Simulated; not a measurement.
# CoIn, PBE: a self-consistent calculation at fixed positions

Program: an electronic-structure code (development build), plane waves with its own PAW datasets. The cell is a known structure type with other elements put in, then strained and with its atoms displaced. It was generated, and needn't be a real material.

## Input

Lengths are in Å, energies in eV and positions fractional. Keys for the starting density, mixing and convergence are left out.

```yaml
crystal:
  lattice:
    - [-0.072741, 2.654136, 2.63351]
    - [2.640143, -0.049865, 2.610634]
    - [2.584504, 2.575621, 0.005774]
  atoms:
    - { symbol: Co, position: [0.967487, 0.073994, 0.965001] }
    - { symbol: In, position: [0.48206, 0.530614, 0.503047] }
kpoints:
  mp_grid: { grid: [6, 6, 6], shift: [0.5, 0.0, 0.0] }
magnetization:
  spin_polarized: false
scf:
  occupations: { method: fermi_dirac }
  lower_state_search: "off"
hamiltonian:
  pseudopotentials: { kind: paw }
  xc: pbe
basis:
  ecutwfc: 420
```

## Result

- Free energy: -10722.7727 eV per cell, -5361.3864 eV per atom (its zero depends on the PAW datasets)
- Energy extrapolated to zero smearing: -10722.7260 eV per cell
- Valence electrons: 30
- k-points at the start of the run: 108
- Spin: not polarised

Electrons near each atom are the smooth valence density's integral over a sphere (radii in Å: Co 1.39, In 1.40). The spheres may overlap, only waves up to 11 Å⁻¹ are summed, and the values aren't ionic charges.

| Atom | Electrons |
|---|---|
| Co 1 | 16.56 |
| In 2 | 11.62 |

Long-wave Fourier components of the smooth valence density, as its integral over the cell times exp(-iG·r), in electrons:

| h k l | d, Å | Re | Im |
|---|---|---|---|
| 1 0 0 | 3.110 | 4.85 | 1.74 |
| 0 1 0 | 3.074 | 3.85 | -4.28 |
| 1 1 1 | 2.998 | 5.11 | 0.23 |
| 0 0 1 | 2.990 | 4.77 | 2.92 |
| 0 1 1 | 2.646 | 17.9 | -4.25 |
| 1 0 1 | 2.637 | 17.3 | 5.45 |
| 1 1 0 | 2.619 | 17.8 | -3.53 |
| 1 -1 0 | 1.915 | 11.5 | 7.08 |
| 2 1 1 | 1.868 | 13.2 | 1.54 |
| 1 0 -1 | 1.867 | 13.3 | 0.42 |
| 1 2 1 | 1.856 | 11.9 | -5.58 |
| 0 1 -1 | 1.849 | 11.1 | -6.41 |
| 1 1 2 | 1.824 | 12.8 | 1.10 |
| 1 -1 -1 | 1.620 | 3.90 | 2.34 |

This state isn't known to be the ground state.
